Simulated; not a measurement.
# TeIBi, a composed functional: a self-consistent calculation at fixed positions

Program: an electronic-structure code (development build), plane waves with its own PAW datasets. The cell is disordered. It was generated, and needn't be a real material.

## Input

Lengths are in Å, energies in eV and positions fractional. Keys for the starting density, mixing and convergence are left out.

```yaml
crystal:
  lattice:
    - [4.73661, 0.526263, -0.169363]
    - [0.154578, 5.586479, -0.023933]
    - [-0.666365, 0.235862, 4.622931]
  atoms:
    - { symbol: Te, position: [0.221252, 0.204243, 0.361135] }
    - { symbol: I, position: [0.972137, 0.881269, 0.823914] }
    - { symbol: Bi, position: [0.602628, 0.63489, 0.270126] }
kpoints:
  mp_grid: { grid: [4, 3, 4], shift: [0.5, 0.0, 0.5] }
magnetization:
  spin_polarized: false
scf:
  occupations: { method: fermi_dirac }
  lower_state_search: "off"
hamiltonian:
  pseudopotentials: { kind: paw }
  xc: { exchange: r2scan, correlation: pbe }
basis:
  ecutwfc: 500
```

## Result

- Free energy: -26930.4263 eV per cell, -8976.8088 eV per atom (its zero depends on the PAW datasets)
- Energy extrapolated to zero smearing: -26930.4056 eV per cell
- Valence electrons: 48
- k-points at the start of the run: 24
- Spin: not polarised

Electrons near each atom are the smooth valence density's integral over a sphere (radii in Å: Te 1.40, I 1.40, Bi 1.40). The spheres may overlap, only waves up to 11 Å⁻¹ are summed, and the values aren't ionic charges.

| Atom | Electrons |
|---|---|
| Te 1 | 13.97 |
| I 2 | 15.01 |
| Bi 3 | 12.52 |

Long-wave Fourier components of the smooth valence density, as its integral over the cell times exp(-iG·r), in electrons:

| h k l | d, Å | Re | Im |
|---|---|---|---|
| 0 1 0 | 5.523 | 6.36 | 5.70 |
| 1 0 0 | 4.647 | 6.62 | -3.39 |
| 0 0 1 | 4.597 | -3.39 | -8.42 |
| 1 1 0 | 3.846 | -2.10 | -5.05 |
| 0 1 1 | 3.657 | -5.52 | 20.9 |
| 1 0 -1 | 3.606 | 9.26 | -9.03 |
| 0 1 -1 | 3.422 | 10.4 | -1.95 |
| 1 -1 0 | 3.322 | 27.7 | -5.24 |
| 1 1 -1 | 3.108 | 27.0 | -4.03 |
| 1 0 1 | 3.010 | 0.27 | 20.0 |
| 1 -1 -1 | 2.938 | -8.65 | 5.04 |
| 1 1 1 | 2.813 | -9.53 | 17.4 |
| 0 2 0 | 2.761 | -7.51 | -2.43 |
| 1 2 0 | 2.544 | -1.81 | 18.9 |

This state isn't known to be the ground state.
